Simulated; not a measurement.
# Ni4P4, r2SCAN: a self-consistent calculation at fixed positions

Program: an electronic-structure code (development build), plane waves with its own PAW datasets. The cell is a known structure type with other elements put in, then strained and with its atoms displaced. It was generated, and needn't be a real material.

## Input

Lengths are in Å, energies in eV and positions fractional. Keys for the starting density, mixing and convergence are left out.

```yaml
crystal:
  lattice:
    - [5.215724, -0.031351, -0.086275]
    - [-0.034727, 5.647914, 0.153608]
    - [-0.053464, 0.085937, 3.108815]
  atoms:
    - { symbol: Ni, position: [0.030506, 0.243458, 0.184847] }
    - { symbol: Ni, position: [0.999319, 0.78077, 0.698684] }
    - { symbol: Ni, position: [0.455751, 0.33335, 0.262164] }
    - { symbol: Ni, position: [0.509158, 0.65928, 0.711336] }
    - { symbol: P, position: [0.184944, 0.553931, 0.20669] }
    - { symbol: P, position: [0.821525, 0.409536, 0.805003] }
    - { symbol: P, position: [0.716094, 0.920202, 0.244965] }
    - { symbol: P, position: [0.346504, 0.073751, 0.681717] }
kpoints:
  mp_grid: { grid: [4, 3, 6], shift: [0.0, 0.0, 0.0] }
magnetization:
  spin_polarized: false
scf:
  occupations: { method: fermi_dirac }
  lower_state_search: "off"
hamiltonian:
  pseudopotentials: { kind: paw }
  xc: r2scan
total_charge: -2
basis:
  ecutwfc: 500
```

## Result

- Free energy: -26383.0908 eV per cell, -3297.8863 eV per atom (its zero depends on the PAW datasets)
- Energy extrapolated to zero smearing: -26383.0287 eV per cell
- Valence electrons: 94
- k-points at the start of the run: 38
- Spin: not polarised

Electrons near each atom are the smooth valence density's integral over a sphere (radii in Å: Ni 1.38, P 1.39). The spheres may overlap, only waves up to 11 Å⁻¹ are summed, and the values aren't ionic charges.

| Atom | Electrons |
|---|---|
| Ni 1 | 19.30 |
| Ni 2 | 18.66 |
| Ni 3 | 19.16 |
| Ni 4 | 18.55 |
| P 5 | 6.50 |
| P 6 | 6.22 |
| P 7 | 5.15 |
| P 8 | 5.34 |

Long-wave Fourier components of the smooth valence density, as its integral over the cell times exp(-iG·r), in electrons:

| h k l | d, Å | Re | Im |
|---|---|---|---|
| 0 1 0 | 5.641 | -13.4 | -1.33 |
| 1 0 0 | 5.213 | 0.53 | -6.08 |
| 1 -1 0 | 3.849 | 22.4 | 2.12 |
| 1 1 0 | 3.808 | 7.60 | 2.16 |
| 0 0 1 | 3.104 | -2.83 | -0.15 |
| 0 2 0 | 2.821 | -34.1 | 3.92 |
| 0 1 1 | 2.784 | -43.6 | -9.31 |
| 1 0 -1 | 2.707 | 12.5 | -0.42 |
| 0 1 -1 | 2.659 | 43.5 | -12.4 |
| 1 0 1 | 2.629 | -0.95 | -0.24 |
| 2 0 0 | 2.607 | 44.7 | 1.42 |
| 1 -1 -1 | 2.493 | -10.2 | 10.2 |
| 1 -2 0 | 2.492 | -12.8 | -1.78 |
| 1 2 0 | 2.470 | -12.1 | 8.44 |

This state isn't known to be the ground state.
